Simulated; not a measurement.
# SCr, r2SCAN: a self-consistent calculation at fixed positions

Program: an electronic-structure code (development build), plane waves with its own PAW datasets. The cell is a known structure type with other elements put in, then strained and with its atoms displaced. It was generated, and needn't be a real material.

## Input

Lengths are in Å, energies in eV and positions fractional. Keys for the starting density, mixing and convergence are left out.

```yaml
crystal:
  lattice:
    - [-0.000922, 2.495126, 2.487846]
    - [2.4837, 0.000304, 2.48662]
    - [2.485493, 2.495694, -0.001489]
  atoms:
    - { symbol: S, position: [0.47918, 0.528261, 0.57356] }
    - { symbol: Cr, position: [0.068177, 0.954556, 0.024744] }
kpoints:
  mp_grid: { grid: [6, 6, 6], shift: [0.0, 0.0, 0.0] }
magnetization:
  spin_polarized: true
scf:
  occupations: { method: fermi_dirac }
hamiltonian:
  pseudopotentials: { kind: paw }
  xc: r2scan
basis:
  ecutwfc: 500
```

## Result

- Free energy: -4289.8267 eV per cell, -2144.9133 eV per atom (its zero depends on the PAW datasets)
- Energy extrapolated to zero smearing: -4289.8063 eV per cell
- Valence electrons: 20
- k-points at the start of the run: 112
- Spin: collinear
- Total spin moment of the cell: about 3.9 μB

Electrons near each atom are the smooth valence density's integral over a sphere (radii in Å: S 1.32, Cr 1.40). The spheres may overlap, only waves up to 11 Å⁻¹ are summed, and the values aren't ionic charges. The spin moments are the program's own, from other spheres that don't overlap.

| Atom | Electrons | Spin moment, μB |
|---|---|---|
| S 1 | 5.66 | -0.01 |
| Cr 2 | 13.38 | 3.19 |

Long-wave Fourier components of the smooth valence density, as the integral over the cell of the density times exp(-iG·r), in electrons:

| h k l | d, Å | Re | Im |
|---|---|---|---|
| 0 0 1 | 2.876 | 6.84 | -0.28 |
| 1 0 0 | 2.875 | 5.86 | -4.18 |
| 1 1 1 | 2.874 | 6.60 | -1.46 |
| 0 1 0 | 2.873 | 6.34 | 3.06 |
| 1 0 1 | 2.495 | 8.57 | -5.14 |
| 1 1 0 | 2.488 | 9.92 | -1.26 |
| 0 1 1 | 2.485 | 9.57 | 0.03 |
| 0 1 -1 | 1.762 | 5.56 | 2.56 |
| 2 1 1 | 1.762 | 4.65 | -3.97 |
| 1 1 2 | 1.761 | 5.38 | -2.82 |
| 1 -1 0 | 1.760 | 4.68 | -3.67 |
| 1 0 -1 | 1.759 | 5.83 | -1.36 |
| 1 2 1 | 1.757 | 6.02 | -0.29 |
| 1 0 2 | 1.504 | 3.46 | -3.09 |

This state isn't known to be the ground state.
